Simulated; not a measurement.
# Mn2C2O6, PBE +U: a self-consistent calculation at fixed positions

Program: an electronic-structure code (development build), plane waves with its own PAW datasets. The cell is strained, with displaced atoms. It was generated, and needn't be a real material.

## Input

Lengths are in Å, energies in eV and positions fractional. Keys for the starting density, mixing and convergence are left out.

```yaml
crystal:
  lattice:
    - [4.795174, 0.057254, 0.011524]
    - [-2.348004, 4.178512, 0.006668]
    - [-0.020467, -2.789077, 5.307333]
  atoms:
    - { symbol: Mn, position: [0.970408, 0.011374, 0.017526], spin: 4.5 }
    - { symbol: Mn, position: [0.529938, 0.988799, 0.519348], spin: -4.5 }
    - { symbol: C, position: [0.24316, 0.493012, 0.766934], spin: 0.0 }
    - { symbol: C, position: [0.748474, 0.50321, 0.244745], spin: 0.0 }
    - { symbol: O, position: [0.501887, 0.530434, 0.769945], spin: 0.0 }
    - { symbol: O, position: [0.249633, 0.756146, 0.744998], spin: 0.0 }
    - { symbol: O, position: [0.961508, 0.243178, 0.750133], spin: 0.0 }
    - { symbol: O, position: [0.454054, 0.460622, 0.24063], spin: 0.0 }
    - { symbol: O, position: [0.747157, 0.230692, 0.239698], spin: 0.0 }
    - { symbol: O, position: [0.000539, 0.759511, 0.236365], spin: 0.0 }
kpoints:
  mp_grid: { grid: [5, 5, 4], shift: [0.0, 0.0, 0.5] }
magnetization:
  spin_polarized: true
scf:
  occupations: { method: gaussian, width: 0.0151 }
  lower_state_search: "off"
hamiltonian:
  pseudopotentials: { kind: paw }
  xc: pbe
  hubbard:
    projectors: all-electron-ortho-atomic
    sites: [{ species: Mn, l: d, u_eff: 5.29 }]
basis:
  ecutwfc: 420
```

## Result

- Free energy: -11700.5113 eV per cell, -1170.0511 eV per atom (its zero depends on the PAW datasets)
- Energy extrapolated to zero smearing: -11700.5113 eV per cell
- Valence electrons: 74
- k-points at the start of the run: 50
- Spin: collinear
- Total spin moment of the cell: about 0.0 μB

Electrons near each atom are the smooth valence density's integral over a sphere (radii in Å: Mn 1.40, C 1.06, O 0.95). The spheres may overlap, only waves up to 11 Å⁻¹ are summed, and the values aren't ionic charges. The spin moments are the program's own, from other spheres that don't overlap.

| Atom | Electrons | Spin moment, μB |
|---|---|---|
| Mn 1 | 14.07 | 4.09 |
| Mn 2 | 13.93 | -4.05 |
| C 3 | 6.51 | 0.00 |
| C 4 | 5.89 | 0.01 |
| O 5 | 6.18 | 0.00 |
| O 6 | 5.97 | -0.01 |
| O 7 | 6.04 | 0.00 |
| O 8 | 5.93 | 0.00 |
| O 9 | 6.00 | 0.01 |
| O 10 | 5.99 | 0.01 |

Long-wave Fourier components of the smooth valence density, as its integral over the cell times exp(-iG·r), in electrons:

| h k l | d, Å | Re | Im |
|---|---|---|---|
| 0 0 1 | 5.316 | 2.15 | 0.15 |
| 1 0 0 | 4.076 | 0.09 | 4.17 |
| 0 1 -1 | 4.061 | 1.14 | -1.31 |
| 1 -1 0 | 3.991 | -0.74 | 7.36 |
| 0 1 0 | 3.729 | 9.47 | -0.29 |
| 1 0 -1 | 3.711 | 9.64 | 2.86 |
| 1 -1 1 | 3.664 | 8.01 | -4.15 |
| 1 0 1 | 2.904 | 29.5 | -2.16 |
| 0 1 -2 | 2.885 | 30.3 | 5.86 |
| 1 -1 -1 | 2.864 | 32.2 | 3.41 |
| 0 0 2 | 2.658 | -9.40 | -5.10 |
| 0 1 1 | 2.549 | -2.61 | -1.67 |
| 1 0 -2 | 2.533 | -1.41 | 4.53 |
| 1 -1 2 | 2.524 | 0.58 | 4.97 |

This state isn't known to be the ground state.
